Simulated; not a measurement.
# B2Ru3Er, PBE: a self-consistent calculation at fixed positions

Program: an electronic-structure code (development build), plane waves with its own PAW datasets. The cell is strained, with displaced atoms. It was generated, and needn't be a real material.

## Input

Lengths are in Å, energies in eV and positions fractional. Keys for the starting density, mixing and convergence are left out.

```yaml
crystal:
  lattice:
    - [2.676216, 4.594862, 0.027492]
    - [-2.717373, 4.618624, 0.062058]
    - [-0.019075, 0.028532, 3.130533]
  atoms:
    - { symbol: B, position: [0.346017, 0.363635, 0.037634] }
    - { symbol: B, position: [0.65757, 0.705966, 0.013038] }
    - { symbol: Ru, position: [0.457267, 0.504022, 0.545775] }
    - { symbol: Ru, position: [0.505821, 0.015552, 0.507611] }
    - { symbol: Ru, position: [0.034547, 0.489606, 0.570528] }
    - { symbol: Er, position: [0.975647, 0.027389, 0.037407] }
kpoints:
  mp_grid: { grid: [4, 4, 6], shift: [0.5, 0.5, 0.5] }
magnetization:
  spin_polarized: false
scf:
  occupations: { method: fermi_dirac }
  lower_state_search: "off"
hamiltonian:
  pseudopotentials: { kind: paw }
  xc: pbe
basis:
  ecutwfc: 420
```

## Result

- Free energy: -30034.3030 eV per cell, -5005.7172 eV per atom (its zero depends on the PAW datasets)
- Energy extrapolated to zero smearing: -30033.9980 eV per cell
- Valence electrons: 76
- k-points at the start of the run: 48
- Spin: not polarised

Electrons near each atom are the smooth valence density's integral over a sphere (radii in Å: B 1.15, Ru 1.40, Er 1.40). The spheres may overlap, only waves up to 11 Å⁻¹ are summed, and the values aren't ionic charges.

| Atom | Electrons |
|---|---|
| B 1 | 3.68 |
| B 2 | 2.93 |
| Ru 3 | 15.94 |
| Ru 4 | 15.63 |
| Ru 5 | 15.69 |
| Er 6 | 20.12 |

Long-wave Fourier components of the smooth valence density, as its integral over the cell times exp(-iG·r), in electrons:

| h k l | d, Å | Re | Im |
|---|---|---|---|
| 0 1 0 | 4.672 | 2.96 | -4.46 |
| 1 0 0 | 4.637 | 2.78 | -2.92 |
| 1 1 0 | 4.606 | 3.17 | 6.88 |
| 0 0 1 | 3.130 | -11.2 | 3.69 |
| 1 -1 0 | 2.697 | 6.23 | 9.24 |
| 1 2 0 | 2.679 | 6.85 | -4.31 |
| 2 1 0 | 2.659 | 8.23 | -1.35 |
| 0 1 1 | 2.625 | 18.5 | -9.34 |
| 1 1 1 | 2.612 | 18.8 | -8.83 |
| 1 0 -1 | 2.596 | 18.4 | 7.39 |
| 1 0 1 | 2.593 | 21.8 | 3.40 |
| 0 1 -1 | 2.576 | 19.0 | 7.46 |
| 1 1 -1 | 2.567 | 20.5 | 0.35 |
| 0 2 0 | 2.336 | 32.1 | -4.33 |

This state isn't known to be the ground state.
